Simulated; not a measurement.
# Ge2Pb2La, r2SCAN: a self-consistent calculation at fixed positions

Program: an electronic-structure code (development build), plane waves with its own PAW datasets. The cell is a known structure type with other elements put in, at an estimated volume. It was generated, and needn't be a real material.

## Input

Lengths are in Å, energies in eV and positions fractional. Keys for the starting density, mixing and convergence are left out.

```yaml
crystal:
  lattice:
    - [0.0, 4.768462, 0.0]
    - [4.768462, 0.0, 0.0]
    - [2.384231, 2.384231, -5.560758]
  atoms:
    - { symbol: Ge, position: [0.38, 0.38, 0.24] }
    - { symbol: Ge, position: [0.62, 0.62, 0.76] }
    - { symbol: Pb, position: [0.75, 0.25, 0.5] }
    - { symbol: Pb, position: [0.25, 0.75, 0.5] }
    - { symbol: La, position: [0.0, 0.0, 0.0] }
kpoints:
  mp_grid: { grid: [4, 4, 3], shift: [0.5, 0.5, 0.5] }
magnetization:
  spin_polarized: false
scf:
  occupations: { method: fermi_dirac, width: 0.0108 }
  lower_state_search: "off"
hamiltonian:
  pseudopotentials: { kind: paw }
  xc: r2scan
basis:
  ecutwfc: 500
```

## Result

- Free energy: -38712.0949 eV per cell, -7742.4190 eV per atom (its zero depends on the PAW datasets)
- Energy extrapolated to zero smearing: -38712.0935 eV per cell
- Valence electrons: 67
- k-points at the start of the run: 16
- Spin: not polarised

Electrons near each atom are the smooth valence density's integral over a sphere (radii in Å: Ge 1.40, Pb 1.40, La 1.40). The spheres may overlap, only waves up to 11 Å⁻¹ are summed, and the values aren't ionic charges.

| Atom | Electrons |
|---|---|
| Ge 1 | 13.00 |
| Ge 2 | 13.00 |
| Pb 3 | 12.24 |
| Pb 4 | 12.24 |
| La 5 | 8.17 |

Long-wave Fourier components of the smooth valence density, as its integral over the cell times exp(-iG·r), in electrons:

| h k l | d, Å | Re | Im |
|---|---|---|---|
| 0 0 1 | 5.561 | -13.5 | 0.00 |
| 0 1 0 | 4.383 | -10.4 | 0.00 |
| 0 1 1 | 4.383 | -10.4 | 0.00 |
| 1 0 0 | 4.383 | -10.4 | 0.00 |
| 1 0 1 | 4.383 | -10.4 | 0.00 |
| 1 1 1 | 3.372 | 8.52 | 0.00 |
| 1 -1 0 | 3.372 | 8.55 | 0.00 |
| 0 1 2 | 2.927 | 15.9 | 0.00 |
| 0 1 -1 | 2.927 | 15.9 | 0.00 |
| 1 0 2 | 2.927 | 15.9 | 0.00 |
| 1 0 -1 | 2.927 | 15.9 | 0.00 |
| 1 1 0 | 2.883 | 19.2 | 0.00 |
| 1 1 2 | 2.883 | 19.2 | 0.00 |
| 1 -1 1 | 2.883 | 19.2 | 0.00 |

This state isn't known to be the ground state.
